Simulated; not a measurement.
# CuS2O8, a composed functional: a self-consistent calculation at fixed positions

Program: an electronic-structure code (development build), plane waves with its own PAW datasets. The cell is a known structure type with other elements put in, at an estimated volume. It was generated, and needn't be a real material.

## Input

Lengths are in Å, energies in eV and positions fractional. Keys for the starting density, mixing and convergence are left out.

```yaml
crystal:
  lattice:
    - [-1.84441872, 3.22723028, 3.59983519]
    - [3.68883744, 0.0, 0.0]
    - [1.84441872, 3.22723028, -3.59983519]
  atoms:
    - { symbol: Cu, position: [0.0, 0.0, 0.0] }
    - { symbol: S, position: [0.381, 0.881, 0.619] }
    - { symbol: S, position: [0.619, 0.119, 0.381] }
    - { symbol: O, position: [0.683, 0.0, 0.683] }
    - { symbol: O, position: [0.317, 0.0, 0.317] }
    - { symbol: O, position: [0.264, 0.434, 0.736] }
    - { symbol: O, position: [0.264, 0.094, 0.736] }
    - { symbol: O, position: [0.736, 0.906, 0.264] }
    - { symbol: O, position: [0.736, 0.566, 0.264] }
    - { symbol: O, position: [0.901, 0.401, 0.099] }
    - { symbol: O, position: [0.099, 0.599, 0.901] }
kpoints:
  mp_grid: { grid: [4, 6, 4], shift: [0.5, 0.0, 0.5] }
magnetization:
  spin_polarized: false
scf:
  occupations: { method: fermi_dirac }
  lower_state_search: "off"
hamiltonian:
  pseudopotentials: { kind: paw }
  xc: { exchange: r2scan, correlation: pbesol }
basis:
  ecutwfc: 500
```

## Result

- Free energy: -12954.7986 eV per cell, -1177.7090 eV per atom (its zero depends on the PAW datasets)
- Energy extrapolated to zero smearing: -12954.7518 eV per cell
- Valence electrons: 79
- k-points at the start of the run: 32
- Spin: not polarised

Electrons near each atom are the smooth valence density's integral over a sphere (radii in Å: Cu 1.40, S 1.32, O 0.95). The spheres may overlap, only waves up to 11 Å⁻¹ are summed, and the values aren't ionic charges.

| Atom | Electrons |
|---|---|
| Cu 1 | 19.99 |
| S 2 | 11.55 |
| S 3 | 11.55 |
| O 4 | 6.43 |
| O 5 | 6.43 |
| O 6 | 6.58 |
| O 7 | 6.58 |
| O 8 | 6.58 |
| O 9 | 6.58 |
| O 10 | 6.05 |
| O 11 | 6.05 |

Long-wave Fourier components of the smooth valence density, as its integral over the cell times exp(-iG·r), in electrons:

| h k l | d, Å | Re | Im |
|---|---|---|---|
| 0 0 1 | 4.806 | 13.5 | 0.00 |
| 1 0 0 | 4.806 | 13.5 | 0.00 |
| 1 0 -1 | 3.600 | 10.2 | 0.00 |
| 0 1 0 | 3.283 | 20.1 | 0.00 |
| 1 -1 -1 | 3.283 | 20.1 | 0.00 |
| 1 0 1 | 3.227 | 41.8 | 0.00 |
| 0 1 1 | 3.203 | 5.14 | 0.00 |
| 1 -1 0 | 3.203 | 5.14 | 0.00 |
| 0 0 2 | 2.403 | -3.70 | 0.00 |
| 2 0 0 | 2.403 | -3.70 | 0.00 |
| 0 1 -1 | 2.393 | 0.56 | 0.00 |
| 1 1 0 | 2.393 | 0.56 | 0.00 |
| 1 -1 -2 | 2.393 | 0.56 | 0.00 |
| 2 -1 -1 | 2.393 | 0.56 | 0.00 |

This state isn't known to be the ground state.
